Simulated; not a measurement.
# Pr4Sb2Zn10, revPBE: a self-consistent calculation at fixed positions

Program: an electronic-structure code (development build), plane waves with its own PAW datasets. The cell is a known structure type with other elements put in, then strained and with its atoms displaced. It was generated, and needn't be a real material.

## Input

Lengths are in Å, energies in eV and positions fractional. Keys for the starting density, mixing and convergence are left out.

```yaml
crystal:
  lattice:
    - [4.491219, -0.025647, 0.209566]
    - [2.293393, -8.937226, 0.140836]
    - [-0.428371, 0.039556, -9.096698]
  atoms:
    - { symbol: Pr, position: [0.811707, 0.37985, 0.732472] }
    - { symbol: Pr, position: [0.156625, 0.57919, 0.262357] }
    - { symbol: Pr, position: [0.977864, 0.039164, 0.005423] }
    - { symbol: Pr, position: [0.952918, 0.033224, 0.501978] }
    - { symbol: Sb, position: [0.486592, 0.118817, 0.734068] }
    - { symbol: Sb, position: [0.496641, 0.922025, 0.261715] }
    - { symbol: Zn, position: [0.153994, 0.632383, 0.895643] }
    - { symbol: Zn, position: [0.878912, 0.367234, 0.420038] }
    - { symbol: Zn, position: [0.812943, 0.387627, 0.078858] }
    - { symbol: Zn, position: [0.241167, 0.624156, 0.612479] }
    - { symbol: Zn, position: [0.359686, 0.328973, 0.964766] }
    - { symbol: Zn, position: [0.577274, 0.674853, 0.484431] }
    - { symbol: Zn, position: [0.714773, 0.696982, 0.005129] }
    - { symbol: Zn, position: [0.358912, 0.300561, 0.50717] }
    - { symbol: Zn, position: [0.593342, 0.811176, 0.771539] }
    - { symbol: Zn, position: [0.31975, 0.216368, 0.253114] }
kpoints:
  mp_grid: { grid: [4, 2, 2], shift: [0.0, 0.0, 0.5] }
magnetization:
  spin_polarized: false
scf:
  occupations: { method: gaussian, width: 0.04 }
  lower_state_search: "off"
hamiltonian:
  pseudopotentials: { kind: paw }
  xc: revpbe
basis:
  ecutwfc: 420
```

## Result

- Free energy: -73976.8618 eV per cell, -4623.5539 eV per atom (its zero depends on the PAW datasets)
- Energy extrapolated to zero smearing: -73976.8145 eV per cell
- Valence electrons: 202
- k-points at the start of the run: 8
- Spin: not polarised

Electrons near each atom are the smooth valence density's integral over a sphere (radii in Å: Pr 1.40, Sb 1.40, Zn 1.40). The spheres may overlap, only waves up to 11 Å⁻¹ are summed, and the values aren't ionic charges.

| Atom | Electrons |
|---|---|
| Pr 1 | 10.46 |
| Pr 2 | 10.38 |
| Pr 3 | 10.36 |
| Pr 4 | 10.42 |
| Sb 5 | 13.28 |
| Sb 6 | 13.18 |
| Zn 7 | 11.26 |
| Zn 8 | 11.47 |
| Zn 9 | 11.28 |
| Zn 10 | 11.36 |
| Zn 11 | 11.31 |
| Zn 12 | 11.34 |
| Zn 13 | 11.35 |
| Zn 14 | 11.63 |
| Zn 15 | 11.12 |
| Zn 16 | 11.26 |

Long-wave Fourier components of the smooth valence density, as its integral over the cell times exp(-iG·r), in electrons:

| h k l | d, Å | Re | Im |
|---|---|---|---|
| 0 0 1 | 9.067 | -3.14 | 4.60 |
| 0 1 0 | 8.924 | -17.0 | -10.5 |
| 0 1 -1 | 6.384 | 6.04 | 6.70 |
| 0 1 1 | 6.336 | -7.97 | 3.51 |
| 0 0 2 | 4.533 | 12.0 | 5.69 |
| 0 2 0 | 4.462 | -16.2 | -5.23 |
| 1 1 0 | 4.353 | -23.5 | -1.48 |
| 1 0 0 | 4.331 | -17.6 | -3.38 |
| 1 1 -1 | 4.074 | 5.62 | -4.04 |
| 0 1 -2 | 4.054 | -16.4 | -1.80 |
| 1 0 -1 | 4.050 | 13.9 | 15.3 |
| 0 1 2 | 4.029 | -24.2 | -3.49 |
| 0 2 -1 | 4.016 | -13.2 | 13.0 |
| 0 2 1 | 3.991 | 13.3 | -4.47 |

This state isn't known to be the ground state.
